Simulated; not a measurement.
# S4GeHgRu2, PBE: a self-consistent calculation at fixed positions

Program: an electronic-structure code (development build), plane waves with its own PAW datasets. The cell is a known structure type with other elements put in, then strained and with its atoms displaced. It was generated, and needn't be a real material.

## Input

Lengths are in Å, energies in eV and positions fractional. Keys for the starting density, mixing and convergence are left out.

```yaml
crystal:
  lattice:
    - [-0.042165, 5.661311, -0.03355]
    - [5.610809, -0.042165, 0.066652]
    - [2.720295, 2.841801, -5.437491]
  atoms:
    - { symbol: S, position: [0.403702, 0.389173, 0.728956] }
    - { symbol: S, position: [0.600062, 0.189997, 0.241491] }
    - { symbol: S, position: [0.886964, 0.902471, 0.73541] }
    - { symbol: S, position: [0.142695, 0.608481, 0.276839] }
    - { symbol: Ge, position: [0.492035, 0.413945, 0.010587] }
    - { symbol: Hg, position: [0.047307, 0.987633, 0.991489] }
    - { symbol: Ru, position: [0.725439, 0.267571, 0.51126], spin: 2, spin_axis: [0.31029, 0.71345, -0.62826] }
    - { symbol: Ru, position: [0.252002, 0.748422, 0.514854], spin: 2, spin_axis: [-0.45041, 0.08428, 0.88883] }
kpoints:
  mp_grid: { grid: [4, 4, 4], shift: [0.0, 0.0, 0.5] }
magnetization:
  noncollinear: true
  spin_orbit: false
scf:
  occupations: { method: cold, width: 0.0378 }
hamiltonian:
  pseudopotentials: { kind: paw }
  xc: pbe
basis:
  ecutwfc: 420
```

## Result

- Free energy: -33470.8707 eV per cell, -4183.8588 eV per atom (its zero depends on the PAW datasets)
- Energy extrapolated to zero smearing: -33470.8707 eV per cell
- Valence electrons: 90
- k-points at the start of the run: 32
- Spin: spinor wavefunctions
- Total spin moment of the cell: about (-0.1, 0.0, 0.3) μB

Electrons near each atom are the smooth valence density's integral over a sphere (radii in Å: S 1.32, Ge 1.40, Hg 1.40, Ru 1.40). The spheres may overlap, only waves up to 11 Å⁻¹ are summed, and the values aren't ionic charges. The spin moments are the program's own, under a smooth weight round each atom that overlaps its neighbours', so an atom can show some of a neighbour's spin and they needn't add up to the total.

| Atom | Electrons | Spin moment (x, y, z), μB |
|---|---|---|
| S 1 | 5.80 | 0.00, 0.00, 0.00 |
| S 2 | 5.74 | 0.00, 0.00, 0.01 |
| S 3 | 5.34 | -0.01, 0.00, 0.02 |
| S 4 | 5.39 | 0.00, 0.00, 0.01 |
| Ge 5 | 13.42 | 0.00, 0.00, 0.01 |
| Hg 6 | 18.67 | 0.00, 0.00, 0.00 |
| Ru 7 | 15.24 | 0.05, 0.01, -0.10 |
| Ru 8 | 15.04 | -0.15, -0.03, 0.29 |

Long-wave Fourier components of the smooth valence density, as its integral over the cell times exp(-iG·r), in electrons:

| h k l | d, Å | Re | Im |
|---|---|---|---|
| 0 0 1 | 5.453 | 0.59 | 2.33 |
| 1 0 1 | 5.048 | 5.01 | -2.41 |
| 0 1 0 | 5.036 | 3.18 | -6.31 |
| 1 0 0 | 5.000 | 0.73 | -6.02 |
| 0 1 1 | 4.941 | 6.81 | -1.91 |
| 1 -1 0 | 4.014 | 1.07 | -14.8 |
| 1 1 1 | 3.955 | 0.76 | 4.12 |
| 1 -1 1 | 3.272 | 40.2 | 2.33 |
| 1 1 0 | 3.215 | 43.7 | 14.3 |
| 1 -1 -1 | 3.195 | 41.4 | -16.3 |
| 1 1 2 | 3.189 | 40.4 | -11.3 |
| 0 1 -1 | 3.084 | 7.35 | -6.75 |
| 1 0 2 | 3.075 | 2.37 | -0.25 |
| 1 0 -1 | 3.043 | 4.05 | -5.18 |

This state isn't known to be the ground state.
